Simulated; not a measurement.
# Co2Sb2S2, LDA: a self-consistent calculation at fixed positions

Program: an electronic-structure code (development build), plane waves with its own PAW datasets. The cell matches entry 9004093 of the Crystallography Open Database, at 1.043 times its volume per atom.

## Input

Lengths are in Å, energies in eV and positions fractional. Keys for the starting density, mixing and convergence are left out.

```yaml
crystal:
  lattice:
    - [4.942412, 0.0, 0.0]
    - [0.0, 5.935357, 0.0]
    - [0.0, 0.0, 3.659393]
  atoms:
    - { symbol: Co, position: [0.2806, 0.0, 0.0], spin: 3, spin_axis: [0.28388, -0.83495, -0.47146] }
    - { symbol: Co, position: [0.7194, 0.5, 0.5], spin: 3, spin_axis: [-0.77219, -0.63333, 0.05117] }
    - { symbol: Sb, position: [0.0412, 0.374, 0.0] }
    - { symbol: Sb, position: [0.9588, 0.874, 0.5] }
    - { symbol: S, position: [0.454, 0.6337, 0.0] }
    - { symbol: S, position: [0.546, 0.1337, 0.5] }
kpoints:
  mp_grid: { grid: [4, 3, 5], shift: [0.0, 0.5, 0.5] }
magnetization:
  noncollinear: true
  spin_orbit: false
scf:
  occupations: { method: fermi_dirac, width: 0.0844 }
hamiltonian:
  pseudopotentials: { kind: paw }
  xc: lda
basis:
  ecutwfc: 420
```

## Result

- Free energy: -24538.7613 eV per cell, -4089.7935 eV per atom (its zero depends on the PAW datasets)
- Energy extrapolated to zero smearing: -24538.7454 eV per cell
- Valence electrons: 76
- k-points at the start of the run: 18
- Spin: spinor wavefunctions, with every site's spin moment under 0.01 μB

Electrons near each atom are the smooth valence density's integral over a sphere (radii in Å: Co 1.39, Sb 1.40, S 1.32). The spheres may overlap, only waves up to 11 Å⁻¹ are summed, and the values aren't ionic charges.

| Atom | Electrons |
|---|---|
| Co 1 | 16.98 |
| Co 2 | 16.98 |
| Sb 3 | 13.19 |
| Sb 4 | 13.19 |
| S 5 | 5.35 |
| S 6 | 5.35 |

Long-wave Fourier components of the smooth valence density, as its integral over the cell times exp(-iG·r), in electrons:

| h k l | d, Å | Re | Im |
|---|---|---|---|
| 1 0 0 | 4.942 | 8.95 | 0.00 |
| 1 1 0 | 3.798 | -2.32 | -22.4 |
| 1 -1 0 | 3.798 | 2.32 | -22.4 |
| 0 1 1 | 3.115 | 9.29 | -8.93 |
| 0 1 -1 | 3.115 | 9.29 | -8.93 |
| 0 2 0 | 2.968 | 24.4 | 12.5 |
| 1 0 1 | 2.941 | 0.00 | -30.4 |
| 1 0 -1 | 2.941 | 0.00 | -30.4 |
| 1 1 1 | 2.635 | -12.6 | -13.6 |
| 1 1 -1 | 2.635 | -12.6 | -13.6 |
| 1 -1 1 | 2.635 | -12.6 | 13.6 |
| 1 -1 -1 | 2.635 | -12.6 | 13.6 |
| 1 2 0 | 2.544 | -4.09 | 18.2 |
| 1 -2 0 | 2.544 | -4.09 | -18.2 |

This state isn't known to be the ground state.
